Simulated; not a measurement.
# Sb4V2, PBE: a self-consistent calculation at fixed positions

Program: an electronic-structure code (development build), plane waves with its own PAW datasets. The cell is strained, with displaced atoms. It was generated, and needn't be a real material.

## Input

Lengths are in Å, energies in eV and positions fractional. Keys for the starting density, mixing and convergence are left out.

```yaml
crystal:
  lattice:
    - [-3.362146, 3.095877, 2.817276]
    - [3.447158, -3.164048, 2.995386]
    - [3.331856, 3.133758, -2.896541]
  atoms:
    - { symbol: Sb, position: [0.64268, 0.119389, 0.755977] }
    - { symbol: Sb, position: [0.144936, 0.318459, 0.483337] }
    - { symbol: Sb, position: [0.344337, 0.872486, 0.194301] }
    - { symbol: Sb, position: [0.839057, 0.632551, 0.475833] }
    - { symbol: V, position: [0.245471, 0.25374, 0.026718] }
    - { symbol: V, position: [0.746274, 0.755104, 0.978085] }
kpoints:
  mp_grid: { grid: [4, 4, 4], shift: [0.5, 0.0, 0.5] }
magnetization:
  spin_polarized: false
scf:
  occupations: { method: fermi_dirac }
  lower_state_search: "off"
hamiltonian:
  pseudopotentials: { kind: paw }
  xc: pbe
basis:
  ecutwfc: 420
```

## Result

- Free energy: -31762.0006 eV per cell, -5293.6668 eV per atom (its zero depends on the PAW datasets)
- Energy extrapolated to zero smearing: -31761.9057 eV per cell
- Valence electrons: 86
- k-points at the start of the run: 32
- Spin: not polarised

Electrons near each atom are the smooth valence density's integral over a sphere (radii in Å: Sb 1.40, V 1.40). The spheres may overlap, only waves up to 11 Å⁻¹ are summed, and the values aren't ionic charges.

| Atom | Electrons |
|---|---|
| Sb 1 | 13.27 |
| Sb 2 | 13.22 |
| Sb 3 | 13.30 |
| Sb 4 | 13.19 |
| V 5 | 12.22 |
| V 6 | 12.15 |

Long-wave Fourier components of the smooth valence density, as its integral over the cell times exp(-iG·r), in electrons:

| h k l | d, Å | Re | Im |
|---|---|---|---|
| 1 -1 0 | 4.606 | 6.62 | -0.09 |
| 0 0 1 | 4.566 | 2.25 | -2.61 |
| 0 1 0 | 4.475 | 3.96 | -1.52 |
| 1 0 -1 | 4.349 | 5.09 | -0.59 |
| 0 1 -1 | 4.301 | 2.97 | 1.86 |
| 1 0 0 | 4.198 | -0.36 | 0.10 |
| 1 -1 -1 | 3.388 | 10.8 | 2.90 |
| 1 -1 1 | 3.114 | 3.46 | -0.65 |
| 1 1 -1 | 2.905 | 18.3 | -0.46 |
| 1 -2 0 | 2.698 | -28.4 | 4.18 |
| 0 1 1 | 2.656 | 19.4 | 4.99 |
| 1 0 -2 | 2.627 | 27.0 | -5.31 |
| 2 -1 -1 | 2.617 | -24.9 | 4.18 |
| 1 -2 1 | 2.586 | 23.8 | -0.88 |

This state isn't known to be the ground state.
